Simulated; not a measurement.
# Si3Ho3K2, PBE: a self-consistent calculation at fixed positions

Program: an electronic-structure code (development build), plane waves with its own PAW datasets. The cell is a crystal's, with a point defect. It was generated, and needn't be a real material.

## Input

Lengths are in Å, energies in eV and positions fractional. Keys for the starting density, mixing and convergence are left out.

```yaml
crystal:
  lattice:
    - [3.94966, 6.935695, 0.117227]
    - [-3.60395, 6.736099, 0.064893]
    - [0.031883, 0.064058, 4.749759]
  atoms:
    - { symbol: Si, position: [0.25509, 0.748356, 0.994246] }
    - { symbol: Si, position: [0.75734, 0.99992, 0.001804] }
    - { symbol: Si, position: [0.010927, 0.238276, 0.976169] }
    - { symbol: Ho, position: [0.569, 0.431386, 0.496848] }
    - { symbol: Ho, position: [0.412374, 0.01054, 0.51148] }
    - { symbol: Ho, position: [0.985771, 0.58563, 0.517547] }
    - { symbol: K, position: [0.004811, 0.995804, 0.491592] }
    - { symbol: K, position: [0.329805, 0.332767, 0.985075] }
kpoints:
  mp_grid: { grid: [3, 3, 4], shift: [0.5, 0.0, 0.5] }
magnetization:
  spin_polarized: false
scf:
  occupations: { method: fermi_dirac }
  lower_state_search: "off"
hamiltonian:
  pseudopotentials: { kind: paw }
  xc: pbe
basis:
  ecutwfc: 420
```

## Result

- Free energy: -38930.1234 eV per cell, -4866.2654 eV per atom (its zero depends on the PAW datasets)
- Energy extrapolated to zero smearing: -38929.0205 eV per cell
- Valence electrons: 93
- k-points at the start of the run: 18
- Spin: not polarised

Electrons near each atom are the smooth valence density's integral over a sphere (radii in Å: Si 1.40, Ho 1.40, K 1.40). The spheres may overlap, only waves up to 11 Å⁻¹ are summed, and the values aren't ionic charges.

| Atom | Electrons |
|---|---|
| Si 1 | 2.92 |
| Si 2 | 2.89 |
| Si 3 | 2.91 |
| Ho 4 | 18.84 |
| Ho 5 | 18.86 |
| Ho 6 | 18.85 |
| K 7 | 8.03 |
| K 8 | 8.05 |

Long-wave Fourier components of the smooth valence density, as its integral over the cell times exp(-iG·r), in electrons:

| h k l | d, Å | Re | Im |
|---|---|---|---|
| 1 1 0 | 6.827 | -7.69 | 5.91 |
| 1 0 0 | 6.753 | -7.07 | -7.53 |
| 0 1 0 | 6.465 | -7.14 | -5.92 |
| 0 0 1 | 4.748 | -43.7 | 3.50 |
| 2 1 0 | 3.989 | -11.1 | 22.1 |
| 1 1 1 | 3.947 | 4.58 | 2.22 |
| 1 0 1 | 3.929 | 6.11 | -4.23 |
| 1 1 -1 | 3.851 | 5.26 | 9.00 |
| 1 0 -1 | 3.841 | 3.67 | -5.59 |
| 0 1 1 | 3.830 | 4.59 | -6.30 |
| 0 1 -1 | 3.824 | 5.03 | -4.95 |
| 1 2 0 | 3.812 | -9.51 | -21.7 |
| 1 -1 0 | 3.773 | -4.60 | -26.2 |
| 2 2 0 | 3.414 | 33.7 | -4.30 |

This state isn't known to be the ground state.
